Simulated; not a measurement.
# HgC2N2Se2, Hartree-Fock: a self-consistent calculation at fixed positions

Program: an electronic-structure code (development build), plane waves with its own PAW datasets. The cell is a known structure type with other elements put in, at an estimated volume. It was generated, and needn't be a real material.

## Input

Lengths are in Å, energies in eV and positions fractional. Keys for the starting density, mixing and convergence are left out.

```yaml
crystal:
  lattice:
    - [0.0, 4.048952, 0.0]
    - [5.758635, -2.024476, 0.0]
    - [1.831835, 0.0, -6.446938]
  atoms:
    - { symbol: Hg, position: [0.0, 0.0, 0.0] }
    - { symbol: C, position: [0.76443, 0.52886, 0.78138] }
    - { symbol: C, position: [0.23557, 0.47114, 0.21862] }
    - { symbol: "N", position: [0.86195, 0.7239, 0.82706] }
    - { symbol: "N", position: [0.13805, 0.2761, 0.17294] }
    - { symbol: Se, position: [0.61852, 0.23704, 0.73194] }
    - { symbol: Se, position: [0.38148, 0.76296, 0.26806] }
kpoints:
  mp_grid: { grid: [3, 2, 2], shift: [0, 0, 0] }
magnetization:
  spin_polarized: false
scf:
  occupations: { method: fermi_dirac, width: 0.0159 }
hamiltonian:
  pseudopotentials: { kind: paw }
  xc: hf
basis:
  ecutwfc: 420
```

## Result

The hybrid ran on the mesh above. Its free energy and density were then corrected to a 5×3×3 mesh, by adding the change that a PBE run showed between the two meshes.

- Free energy: -25783.0163 eV per cell, -3683.2880 eV per atom (its zero depends on the PAW datasets)
- Valence electrons: 70
- k-points at the start of the run: 8
- Spin: not polarised

Electrons near each atom are the smooth valence density's integral over a sphere (radii in Å: Hg 1.40, C 1.06, N 1.02, Se 1.40). The spheres may overlap, only waves up to 11 Å⁻¹ are summed, and the values aren't ionic charges.

| Atom | Electrons |
|---|---|
| Hg 1 | 18.47 |
| C 2 | 4.40 |
| C 3 | 4.40 |
| N 4 | 5.21 |
| N 5 | 5.21 |
| Se 6 | 15.33 |
| Se 7 | 15.33 |

Long-wave Fourier components of the smooth valence density, as its integral over the cell times exp(-iG·r), in electrons:

| h k l | d, Å | Re | Im |
|---|---|---|---|
| 0 0 1 | 6.447 | 20.0 | 0.00 |
| 0 1 0 | 5.539 | 11.4 | 0.00 |
| 0 1 1 | 4.918 | 32.5 | 0.00 |
| 1 0 0 | 3.803 | 2.13 | 0.00 |
| 1 -1 0 | 3.803 | 2.13 | 0.00 |
| 0 1 -1 | 3.728 | -3.88 | 0.00 |
| 1 0 1 | 3.419 | -7.53 | 0.00 |
| 1 -1 -1 | 3.419 | -7.53 | 0.00 |
| 0 0 2 | 3.224 | -17.0 | 0.00 |
| 0 1 2 | 3.191 | 5.00 | 0.00 |
| 1 0 -1 | 3.149 | 41.1 | 0.00 |
| 1 -1 1 | 3.149 | 41.1 | 0.00 |
| 0 2 1 | 2.842 | 19.2 | 0.00 |
| 0 2 0 | 2.770 | -11.5 | 0.00 |

This state isn't known to be the ground state.
